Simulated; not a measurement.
# Ba2TiCu3O7, PBE +U: a self-consistent calculation at fixed positions

Program: an electronic-structure code (development build), plane waves with its own PAW datasets. The cell is a known structure type with other elements put in, at an estimated volume. It was generated, and needn't be a real material.

## Input

Lengths are in Å, energies in eV and positions fractional. Keys for the starting density, mixing and convergence are left out.

```yaml
crystal:
  lattice:
    - [3.69511804, 0.0, 0.0]
    - [0.0, 3.75750045, 0.0]
    - [0.0, 0.0, 11.29223021]
  atoms:
    - { symbol: Ba, position: [0.5, 0.5, 0.1841] }
    - { symbol: Ba, position: [0.5, 0.5, 0.8159] }
    - { symbol: Ti, position: [0.5, 0.5, 0.5], spin: 1.0 }
    - { symbol: Cu, position: [0.0, 0.0, 0.0], spin: -1.0 }
    - { symbol: Cu, position: [0.0, 0.0, 0.3549], spin: 1.0 }
    - { symbol: Cu, position: [0.0, 0.0, 0.6451], spin: -1.0 }
    - { symbol: O, position: [0.0, 0.0, 0.1581] }
    - { symbol: O, position: [0.0, 0.0, 0.8419] }
    - { symbol: O, position: [0.5, 0.0, 0.3779] }
    - { symbol: O, position: [0.5, 0.0, 0.6221] }
    - { symbol: O, position: [0.0, 0.5, 0.3777] }
    - { symbol: O, position: [0.0, 0.5, 0.6223] }
    - { symbol: O, position: [0.0, 0.5, 0.0] }
kpoints:
  mp_grid: { grid: [5, 5, 2], shift: [0.0, 0.5, 0.5] }
magnetization:
  spin_polarized: true
scf:
  occupations: { method: fermi_dirac }
hamiltonian:
  pseudopotentials: { kind: paw }
  xc: pbe
  hubbard:
    projectors: all-electron-ortho-atomic
    sites:
      - { species: Cu, l: d, u_eff: 4.08 }
      - { species: Ti, l: d, u_eff: 3.79 }
      - { species: O, l: p, u_eff: 4.32 }
basis:
  ecutwfc: 420
```

## Result

- Free energy: -38233.7116 eV per cell, -2941.0547 eV per atom (its zero depends on the PAW datasets)
- Energy extrapolated to zero smearing: -38233.6921 eV per cell
- Valence electrons: 131
- k-points at the start of the run: 25 (the crystal's symmetry wasn't imposed)
- Spin: collinear
- Total spin moment of the cell: about 0.7 μB

Electrons near each atom are the smooth valence density's integral over a sphere (radii in Å: Ba 1.40, Ti 1.40, Cu 1.40, O 0.95). The spheres may overlap, only waves up to 11 Å⁻¹ are summed, and the values aren't ionic charges. The spin moments are the program's own, from other spheres that don't overlap.

| Atom | Electrons | Spin moment, μB |
|---|---|---|
| Ba 1 | 7.46 | 0.00 |
| Ba 2 | 7.46 | 0.00 |
| Ti 3 | 10.51 | 0.83 |
| Cu 4 | 19.96 | -0.25 |
| Cu 5 | 19.62 | 0.52 |
| Cu 6 | 19.62 | -0.53 |
| O 7 | 5.77 | -0.01 |
| O 8 | 5.77 | -0.02 |
| O 9 | 5.77 | 0.07 |
| O 10 | 5.78 | -0.09 |
| O 11 | 5.76 | 0.06 |
| O 12 | 5.76 | -0.09 |
| O 13 | 5.71 | -0.02 |

Long-wave Fourier components of the smooth valence density, as its integral over the cell times exp(-iG·r), in electrons:

| h k l | d, Å | Re | Im |
|---|---|---|---|
| 0 0 1 | 11.292 | -12.8 | 0.00 |
| 0 0 2 | 5.646 | 10.7 | 0.00 |
| 0 0 3 | 3.764 | 35.4 | 0.00 |
| 0 1 0 | 3.757 | 34.0 | 0.00 |
| 1 0 0 | 3.695 | 44.4 | 0.00 |
| 0 1 1 | 3.565 | 1.27 | 0.00 |
| 0 1 -1 | 3.565 | 1.27 | 0.00 |
| 1 0 1 | 3.512 | 11.4 | 0.00 |
| 1 0 -1 | 3.512 | 11.4 | 0.00 |
| 0 1 2 | 3.128 | -3.44 | 0.00 |
| 0 1 -2 | 3.128 | -3.44 | 0.00 |
| 1 0 2 | 3.092 | 5.84 | 0.00 |
| 1 0 -2 | 3.092 | 5.84 | 0.00 |
| 0 0 4 | 2.823 | -23.3 | 0.00 |

This state isn't known to be the ground state.
